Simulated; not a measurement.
# Cr4Si2O8, PBE +U: a self-consistent calculation at fixed positions

Program: an electronic-structure code (development build), plane waves with its own PAW datasets. The cell matches entry 9006640 of the Crystallography Open Database, at 1.009 times its volume per atom.

## Input

Lengths are in Å, energies in eV and positions fractional. Keys for the starting density, mixing and convergence are left out.

```yaml
crystal:
  lattice:
    - [0.0, 5.59868098, 4.80619767]
    - [2.8584859, 0.0, 4.80619767]
    - [2.8584859, 5.59868098, 0.0]
  atoms:
    - { symbol: Cr, position: [0.48166, 0.48166, 0.76834], spin: 3.0 }
    - { symbol: Cr, position: [0.76834, 0.76834, 0.48166], spin: 3.0 }
    - { symbol: Cr, position: [0.51834, 0.51834, 0.23166], spin: -3.0 }
    - { symbol: Cr, position: [0.23166, 0.23166, 0.51834], spin: -3.0 }
    - { symbol: Si, position: [0.125, 0.125, 0.125] }
    - { symbol: Si, position: [0.875, 0.875, 0.875] }
    - { symbol: O, position: [0.32268, 0.13702, 0.7757] }
    - { symbol: O, position: [0.13702, 0.32268, 0.2646] }
    - { symbol: O, position: [0.2646, 0.7757, 0.13702] }
    - { symbol: O, position: [0.7757, 0.2646, 0.32268] }
    - { symbol: O, position: [0.67732, 0.86298, 0.2243] }
    - { symbol: O, position: [0.86298, 0.67732, 0.7354] }
    - { symbol: O, position: [0.7354, 0.2243, 0.86298] }
    - { symbol: O, position: [0.2243, 0.7354, 0.67732] }
kpoints:
  mp_grid: { grid: [4, 4, 4], shift: [0.5, 0.0, 0.5] }
magnetization:
  spin_polarized: true
scf:
  occupations: { method: cold, width: 0.0604 }
hamiltonian:
  pseudopotentials: { kind: paw }
  xc: pbe
  hubbard:
    projectors: all-electron-ortho-atomic
    sites: [{ species: Cr, l: d, u_eff: 6.17 }]
basis:
  ecutwfc: 420
```

## Result

- Free energy: -19321.4028 eV per cell, -1380.1002 eV per atom (its zero depends on the PAW datasets)
- Energy extrapolated to zero smearing: -19321.4028 eV per cell
- Valence electrons: 112
- k-points at the start of the run: 32 (the crystal's symmetry wasn't imposed)
- Spin: collinear
- Total spin moment of the cell: about 0.0 μB

Electrons near each atom are the smooth valence density's integral over a sphere (radii in Å: Cr 1.40, Si 1.40, O 0.95). The spheres may overlap, only waves up to 11 Å⁻¹ are summed, and the values aren't ionic charges. The spin moments are the program's own, from other spheres that don't overlap.

| Atom | Electrons | Spin moment, μB |
|---|---|---|
| Cr 1 | 13.33 | -3.07 |
| Cr 2 | 13.33 | 3.07 |
| Cr 3 | 13.33 | -3.07 |
| Cr 4 | 13.33 | 3.07 |
| Si 5 | 7.24 | 0.00 |
| Si 6 | 7.24 | 0.00 |
| O 7 | 5.88 | -0.03 |
| O 8 | 5.88 | -0.03 |
| O 9 | 5.88 | 0.03 |
| O 10 | 5.88 | 0.03 |
| O 11 | 5.88 | -0.03 |
| O 12 | 5.88 | -0.03 |
| O 13 | 5.88 | 0.03 |
| O 14 | 5.88 | 0.03 |

Long-wave Fourier components of the smooth valence density, as its integral over the cell times exp(-iG·r), in electrons:

| h k l | d, Å | Re | Im |
|---|---|---|---|
| 0 0 1 | 4.500 | -14.0 | 0.00 |
| 0 1 0 | 4.500 | -14.0 | 0.00 |
| 1 0 0 | 4.500 | -14.0 | 0.00 |
| 1 1 1 | 4.500 | 14.0 | 0.00 |
| 0 1 -1 | 3.647 | -0.60 | 0.00 |
| 2 1 1 | 3.647 | 0.60 | 0.00 |
| 1 0 2 | 2.972 | 0.12 | 0.00 |
| 1 -1 1 | 2.972 | -0.12 | 0.00 |
| 2 0 1 | 2.972 | 0.12 | 0.00 |
| 2 1 2 | 2.972 | 0.12 | 0.00 |
| 2 0 2 | 2.799 | -26.0 | 0.00 |
| 1 1 -1 | 2.712 | 27.9 | 0.00 |
| 1 2 0 | 2.712 | -27.9 | 0.00 |
| 2 1 0 | 2.712 | -27.9 | 0.00 |

This state isn't known to be the ground state.
